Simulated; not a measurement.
# I6Os2, RPBE: a self-consistent calculation at fixed positions

Program: an electronic-structure code (development build), plane waves with its own PAW datasets. The cell is a known structure type with other elements put in, then strained and with its atoms displaced. It was generated, and needn't be a real material.

## Input

Lengths are in Å, energies in eV and positions fractional. Keys for the starting density, mixing and convergence are left out.

```yaml
crystal:
  lattice:
    - [7.022851, -0.014716, 0.033807]
    - [-3.524169, 6.007486, -0.135773]
    - [0.030818, -0.125123, 6.361362]
  atoms:
    - { symbol: I, position: [0.304334, 0.997495, 0.250755] }
    - { symbol: I, position: [0.320538, 0.319125, 0.744468] }
    - { symbol: I, position: [0.998109, 0.324949, 0.250603] }
    - { symbol: I, position: [0.697381, 0.008035, 0.758321] }
    - { symbol: I, position: [0.686797, 0.674553, 0.2519] }
    - { symbol: I, position: [0.007006, 0.679905, 0.754989] }
    - { symbol: Os, position: [0.016042, 0.007831, 0.000239] }
    - { symbol: Os, position: [0.002397, 0.995839, 0.487373] }
kpoints:
  mp_grid: { grid: [3, 3, 3], shift: [0.5, 0.5, 0.5] }
magnetization:
  spin_polarized: false
scf:
  occupations: { method: fermi_dirac }
  lower_state_search: "off"
hamiltonian:
  pseudopotentials: { kind: paw }
  xc: rpbe
basis:
  ecutwfc: 420
```

## Result

- Free energy: -67925.8396 eV per cell, -8490.7300 eV per atom (its zero depends on the PAW datasets)
- Energy extrapolated to zero smearing: -67925.7549 eV per cell
- Valence electrons: 134
- k-points at the start of the run: 14
- Spin: not polarised

Electrons near each atom are the smooth valence density's integral over a sphere (radii in Å: I 1.40, Os 1.40). The spheres may overlap, only waves up to 11 Å⁻¹ are summed, and the values aren't ionic charges.

| Atom | Electrons |
|---|---|
| I 1 | 15.19 |
| I 2 | 15.12 |
| I 3 | 15.10 |
| I 4 | 15.12 |
| I 5 | 15.12 |
| I 6 | 15.10 |
| Os 7 | 14.73 |
| Os 8 | 14.74 |

Long-wave Fourier components of the smooth valence density, as its integral over the cell times exp(-iG·r), in electrons:

| h k l | d, Å | Re | Im |
|---|---|---|---|
| 0 0 1 | 6.357 | 0.47 | -1.14 |
| 1 -1 0 | 6.071 | 32.5 | -2.61 |
| 1 0 0 | 6.050 | 35.0 | -1.71 |
| 0 1 0 | 5.997 | 30.8 | -0.88 |
| 1 -1 1 | 4.454 | -3.11 | -1.10 |
| 0 1 -1 | 4.451 | -0.14 | -0.10 |
| 1 0 -1 | 4.408 | 0.48 | 1.33 |
| 1 0 1 | 4.357 | 0.29 | -1.50 |
| 1 -1 -1 | 4.330 | 1.15 | 1.43 |
| 0 1 1 | 4.279 | 1.62 | -0.42 |
| 2 -1 0 | 3.511 | -16.3 | -1.58 |
| 1 -2 0 | 3.480 | -12.1 | -0.52 |
| 1 1 0 | 3.468 | -10.0 | -0.94 |
| 0 0 2 | 3.179 | -44.6 | 2.99 |

This state isn't known to be the ground state.
